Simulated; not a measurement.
# Sn4Gd, PBE: a self-consistent calculation at fixed positions

Program: an electronic-structure code (development build), plane waves with its own PAW datasets. The cell is a known structure type with other elements put in, then strained and with its atoms displaced. It was generated, and needn't be a real material.

## Input

Lengths are in Å, energies in eV and positions fractional. Keys for the starting density, mixing and convergence are left out.

```yaml
crystal:
  lattice:
    - [0.035335, 4.707129, 0.053075]
    - [4.841343, 0.035335, 0.00227]
    - [2.435332, 2.300914, -6.392925]
  atoms:
    - { symbol: Sn, position: [0.419622, 0.39389, 0.226242] }
    - { symbol: Sn, position: [0.628556, 0.64225, 0.726459] }
    - { symbol: Gd, position: [0.991941, 0.989724, 0.004804] }
    - { symbol: Sn, position: [0.759644, 0.2574, 0.528011] }
    - { symbol: Sn, position: [0.246115, 0.721417, 0.491892] }
kpoints:
  mp_grid: { grid: [4, 4, 3], shift: [0.0, 0.5, 0.0] }
magnetization:
  spin_polarized: true
scf:
  occupations: { method: fermi_dirac, width: 0.0852 }
hamiltonian:
  pseudopotentials: { kind: paw }
  xc: pbe
basis:
  ecutwfc: 420
```

## Result

- Free energy: -33428.1756 eV per cell, -6685.6351 eV per atom (its zero depends on the PAW datasets)
- Energy extrapolated to zero smearing: -33428.1019 eV per cell
- Valence electrons: 74
- k-points at the start of the run: 24
- Spin: collinear
- Total spin moment of the cell: about 7.1 μB

Electrons near each atom are the smooth valence density's integral over a sphere (radii in Å: Sn 1.40, Gd 1.40). The spheres may overlap, only waves up to 11 Å⁻¹ are summed, and the values aren't ionic charges. The spin moments are the program's own, from other spheres that don't overlap.

| Atom | Electrons | Spin moment, μB |
|---|---|---|
| Sn 1 | 12.27 | 0.00 |
| Sn 2 | 12.42 | -0.01 |
| Gd 3 | 15.57 | 6.88 |
| Sn 4 | 12.35 | 0.00 |
| Sn 5 | 12.33 | 0.00 |

Long-wave Fourier components of the smooth valence density, as its integral over the cell times exp(-iG·r), in electrons:

| h k l | d, Å | Re | Im |
|---|---|---|---|
| 0 0 1 | 6.419 | -8.65 | 1.03 |
| 0 1 0 | 4.531 | -4.09 | 2.43 |
| 0 1 1 | 4.529 | 3.18 | -0.02 |
| 1 0 0 | 4.450 | -2.36 | 3.22 |
| 1 0 1 | 4.387 | -2.86 | 0.59 |
| 1 1 1 | 3.400 | 11.7 | -0.84 |
| 1 -1 0 | 3.350 | 11.2 | 0.68 |
| 0 0 2 | 3.210 | 11.1 | -7.83 |
| 0 1 -1 | 3.207 | 22.6 | -2.10 |
| 0 1 2 | 3.205 | 17.2 | 2.63 |
| 1 0 -1 | 3.202 | 22.1 | -2.15 |
| 1 0 2 | 3.132 | 28.4 | 1.20 |
| 1 1 0 | 3.025 | 28.7 | 1.38 |
| 1 -1 -1 | 2.989 | 28.3 | -0.58 |

This state isn't known to be the ground state.
